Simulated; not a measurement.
# DyPd2, r2SCAN: a self-consistent calculation at fixed positions

Program: an electronic-structure code (development build), plane waves with its own PAW datasets. The cell is a known structure type with other elements put in, then strained and with its atoms displaced. It was generated, and needn't be a real material.

## Input

Lengths are in Å, energies in eV and positions fractional. Keys for the starting density, mixing and convergence are left out.

```yaml
crystal:
  lattice:
    - [-0.010787, 3.404954, 0.030284]
    - [3.459378, -0.010787, -0.038519]
    - [1.771069, 1.66031, -4.263874]
  atoms:
    - { symbol: Dy, position: [0.049229, 0.044169, 0.947062] }
    - { symbol: Pd, position: [0.336878, 0.388126, 0.333577] }
    - { symbol: Pd, position: [0.696623, 0.672357, 0.656043] }
kpoints:
  mp_grid: { grid: [6, 6, 4], shift: [0.0, 0.0, 0.5] }
magnetization:
  spin_polarized: false
scf:
  occupations: { method: gaussian, width: 0.1105 }
  lower_state_search: standard
hamiltonian:
  pseudopotentials: { kind: paw }
  xc: r2scan
basis:
  ecutwfc: 500
```

## Result

- Free energy: -24586.2124 eV per cell, -8195.4041 eV per atom (its zero depends on the PAW datasets)
- Energy extrapolated to zero smearing: -24586.1710 eV per cell
- Valence electrons: 56
- k-points at the start of the run: 72
- Spin: not polarised

Electrons near each atom are the smooth valence density's integral over a sphere (radii in Å: Dy 1.40, Pd 1.40). The spheres may overlap, only waves up to 11 Å⁻¹ are summed, and the values aren't ionic charges.

| Atom | Electrons |
|---|---|
| Dy 1 | 18.18 |
| Pd 2 | 17.51 |
| Pd 3 | 17.58 |

Long-wave Fourier components of the smooth valence density, as its integral over the cell times exp(-iG·r), in electrons:

| h k l | d, Å | Re | Im |
|---|---|---|---|
| 0 0 1 | 4.258 | -0.62 | 4.56 |
| 0 1 1 | 3.229 | 5.22 | 2.02 |
| 1 0 0 | 3.180 | 2.13 | -2.92 |
| 0 1 0 | 3.180 | -2.46 | -0.71 |
| 1 0 1 | 3.143 | -0.09 | 1.28 |
| 1 -1 0 | 2.434 | 29.2 | 1.24 |
| 1 1 1 | 2.419 | 28.5 | -7.56 |
| 0 1 2 | 2.219 | 25.6 | 1.56 |
| 1 0 -1 | 2.199 | 24.3 | -8.03 |
| 0 1 -1 | 2.171 | 23.8 | -9.02 |
| 1 0 2 | 2.162 | 25.3 | 2.59 |
| 1 -1 -1 | 2.139 | -2.89 | -3.96 |
| 0 0 2 | 2.129 | 0.05 | 5.27 |
| 1 1 2 | 2.106 | -0.41 | 2.98 |

This state isn't known to be the ground state.
